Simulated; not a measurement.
# LiSiO4Ga, PBE: a self-consistent calculation at fixed positions

Program: an electronic-structure code (development build), plane waves with its own PAW datasets. The cell is a known structure type with other elements put in, then strained and with its atoms displaced. It was generated, and needn't be a real material.

## Input

Lengths are in Å, energies in eV and positions fractional. Keys for the starting density, mixing and convergence are left out.

```yaml
crystal:
  lattice:
    - [-0.084641, 4.600349, -0.035433]
    - [4.622812, -0.084641, 0.177011]
    - [2.132091, 2.285276, -3.717722]
  atoms:
    - { symbol: Li, position: [0.497333, 0.528991, 0.005822] }
    - { symbol: Si, position: [0.787976, 0.276121, 0.471183] }
    - { symbol: O, position: [0.275566, 0.406991, 0.747182] }
    - { symbol: O, position: [0.626984, 0.036038, 0.231124] }
    - { symbol: O, position: [0.959743, 0.872187, 0.764002] }
    - { symbol: O, position: [0.158778, 0.77404, 0.21655] }
    - { symbol: Ga, position: [0.980885, 0.055904, 0.986246] }
kpoints:
  mp_grid: { grid: [5, 5, 5], shift: [0.0, 0.0, 0.5] }
magnetization:
  spin_polarized: false
scf:
  occupations: { method: fermi_dirac }
  lower_state_search: "off"
hamiltonian:
  pseudopotentials: { kind: paw }
  xc: pbe
basis:
  ecutwfc: 420
```

## Result

- Free energy: -6884.6815 eV per cell, -983.5259 eV per atom (its zero depends on the PAW datasets)
- Energy extrapolated to zero smearing: -6884.6561 eV per cell
- Valence electrons: 44
- k-points at the start of the run: 63
- Spin: not polarised

Electrons near each atom are the smooth valence density's integral over a sphere (radii in Å: Li 1.40, Si 1.40, O 0.95, Ga 1.40). The spheres may overlap, only waves up to 11 Å⁻¹ are summed, and the values aren't ionic charges.

| Atom | Electrons |
|---|---|
| Li 1 | 2.96 |
| Si 2 | 2.70 |
| O 3 | 5.67 |
| O 4 | 5.87 |
| O 5 | 5.66 |
| O 6 | 5.51 |
| Ga 7 | 16.31 |

Long-wave Fourier components of the smooth valence density, as the integral over the cell of the density times exp(-iG·r), in electrons:

| h k l | d, Å | Re | Im |
|---|---|---|---|
| 0 1 0 | 4.073 | 12.4 | 0.08 |
| 1 0 1 | 3.951 | 11.6 | 5.25 |
| 1 0 0 | 3.906 | 11.6 | -1.74 |
| 0 1 1 | 3.813 | 11.6 | -5.80 |
| 0 0 1 | 3.780 | 12.5 | 0.67 |
| 1 -1 0 | 3.316 | 8.92 | 5.26 |
| 1 1 1 | 3.199 | 8.46 | -1.71 |
| 1 -1 1 | 2.574 | 7.20 | 16.7 |
| 1 1 0 | 2.495 | 11.8 | 9.57 |
| 1 -1 -1 | 2.419 | 9.86 | -8.88 |
| 1 1 2 | 2.393 | 9.34 | -12.6 |
| 0 2 1 | 2.306 | 0.24 | -3.48 |
| 2 0 1 | 2.299 | -0.41 | 2.63 |
| 0 1 -1 | 2.284 | 4.21 | 2.50 |

This state isn't known to be the ground state.
